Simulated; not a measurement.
# Rb2CuCe, r2SCAN: a self-consistent calculation at fixed positions

Program: an electronic-structure code (development build), plane waves with its own PAW datasets. The cell is a known structure type with other elements put in, then strained and with its atoms displaced. It was generated, and needn't be a real material.

## Input

Lengths are in Å, energies in eV and positions fractional. Keys for the starting density, mixing and convergence are left out.

```yaml
crystal:
  lattice:
    - [-0.025748, 4.224061, 4.404646]
    - [4.496519, -0.049905, 4.428802]
    - [4.456636, 4.208335, -0.010022]
  atoms:
    - { symbol: Rb, position: [0.307718, 0.20248, 0.181593] }
    - { symbol: Rb, position: [0.76625, 0.78853, 0.733054] }
    - { symbol: Cu, position: [0.437723, 0.419375, 0.569176] }
    - { symbol: Ce, position: [0.98491, 0.053934, 0.994855] }
kpoints:
  mp_grid: { grid: [4, 4, 4], shift: [0.0, 0.0, 0.5] }
magnetization:
  spin_polarized: false
scf:
  occupations: { method: fermi_dirac }
  lower_state_search: standard
hamiltonian:
  pseudopotentials: { kind: paw }
  xc: r2scan
basis:
  ecutwfc: 500
```

## Result

- Free energy: -19771.8652 eV per cell, -4942.9663 eV per atom (its zero depends on the PAW datasets)
- Energy extrapolated to zero smearing: -19771.6211 eV per cell
- Valence electrons: 49
- k-points at the start of the run: 32
- Spin: not polarised

Electrons near each atom are the smooth valence density's integral over a sphere (radii in Å: Rb 1.40, Cu 1.40, Ce 1.40). The spheres may overlap, only waves up to 11 Å⁻¹ are summed, and the values aren't ionic charges.

| Atom | Electrons |
|---|---|
| Rb 1 | 7.52 |
| Rb 2 | 7.49 |
| Cu 3 | 18.09 |
| Ce 4 | 9.32 |

Long-wave Fourier components of the smooth valence density, as its integral over the cell times exp(-iG·r), in electrons:

| h k l | d, Å | Re | Im |
|---|---|---|---|
| 0 1 0 | 5.102 | -4.04 | -11.1 |
| 1 0 0 | 5.064 | -9.54 | -5.44 |
| 0 0 1 | 5.041 | -5.62 | 8.10 |
| 1 1 1 | 5.024 | -11.4 | -9.67 |
| 0 1 1 | 4.489 | 13.4 | -4.21 |
| 1 1 0 | 4.422 | 5.94 | 13.7 |
| 1 0 1 | 4.241 | 12.0 | -0.28 |
| 1 2 1 | 3.155 | 19.9 | 10.4 |
| 1 0 -1 | 3.145 | 22.3 | 7.27 |
| 1 -1 0 | 3.106 | 26.8 | -1.70 |
| 0 1 -1 | 3.073 | 21.3 | 8.19 |
| 1 1 2 | 3.060 | 26.5 | 1.97 |
| 2 1 1 | 3.049 | 22.3 | 9.10 |
| 0 2 1 | 2.704 | -12.9 | -11.5 |

This state isn't known to be the ground state.
